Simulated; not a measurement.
# IrMg, PBE: a self-consistent calculation at fixed positions

Program: an electronic-structure code (development build), plane waves with its own PAW datasets. The cell is a known structure type with other elements put in, then strained and with its atoms displaced. It was generated, and needn't be a real material.

## Input

Lengths are in Å, energies in eV and positions fractional. Keys for the starting density, mixing and convergence are left out.

```yaml
crystal:
  lattice:
    - [3.165787, 0.027968, -0.054413]
    - [0.027968, 3.09899, -0.0135]
    - [-0.054413, -0.0135, 3.091508]
  atoms:
    - { symbol: Ir, position: [0.498432, 0.533153, 0.498327] }
    - { symbol: Mg, position: [0.017966, 0.990459, 0.00329] }
kpoints:
  mp_grid: { grid: [6, 6, 6], shift: [0.5, 0.5, 0.5] }
magnetization:
  spin_polarized: false
scf:
  occupations: { method: fermi_dirac }
  lower_state_search: "off"
hamiltonian:
  pseudopotentials: { kind: paw }
  xc: pbe
basis:
  ecutwfc: 420
```

## Result

- Free energy: -13859.4518 eV per cell, -6929.7259 eV per atom (its zero depends on the PAW datasets)
- Energy extrapolated to zero smearing: -13859.4231 eV per cell
- Valence electrons: 27
- k-points at the start of the run: 108
- Spin: not polarised

Electrons near each atom are the smooth valence density's integral over a sphere (radii in Å: Ir 1.40, Mg 1.40). The spheres may overlap, only waves up to 11 Å⁻¹ are summed, and the values aren't ionic charges.

| Atom | Electrons |
|---|---|
| Ir 1 | 15.91 |
| Mg 2 | 9.54 |

Long-wave Fourier components of the smooth valence density, as its integral over the cell times exp(-iG·r), in electrons:

| h k l | d, Å | Re | Im |
|---|---|---|---|
| 1 0 0 | 3.164 | -3.20 | -0.94 |
| 0 1 0 | 3.099 | -2.81 | 2.59 |
| 0 0 1 | 3.090 | -3.00 | -0.26 |
| 1 0 -1 | 2.250 | 13.1 | -0.57 |
| 1 1 0 | 2.233 | 12.8 | -1.67 |
| 0 1 -1 | 2.197 | 12.6 | -0.96 |
| 1 -1 0 | 2.195 | 12.5 | 0.40 |
| 0 1 1 | 2.179 | 12.5 | -1.06 |
| 1 0 1 | 2.173 | 12.5 | -0.67 |
| 1 1 -1 | 1.837 | 0.69 | 0.83 |
| 1 -1 -1 | 1.805 | 0.73 | -1.77 |
| 1 1 1 | 1.785 | 0.83 | 0.46 |
| 1 -1 1 | 1.774 | 0.82 | -2.03 |
| 2 0 0 | 1.582 | 8.00 | -1.01 |

This state isn't known to be the ground state.
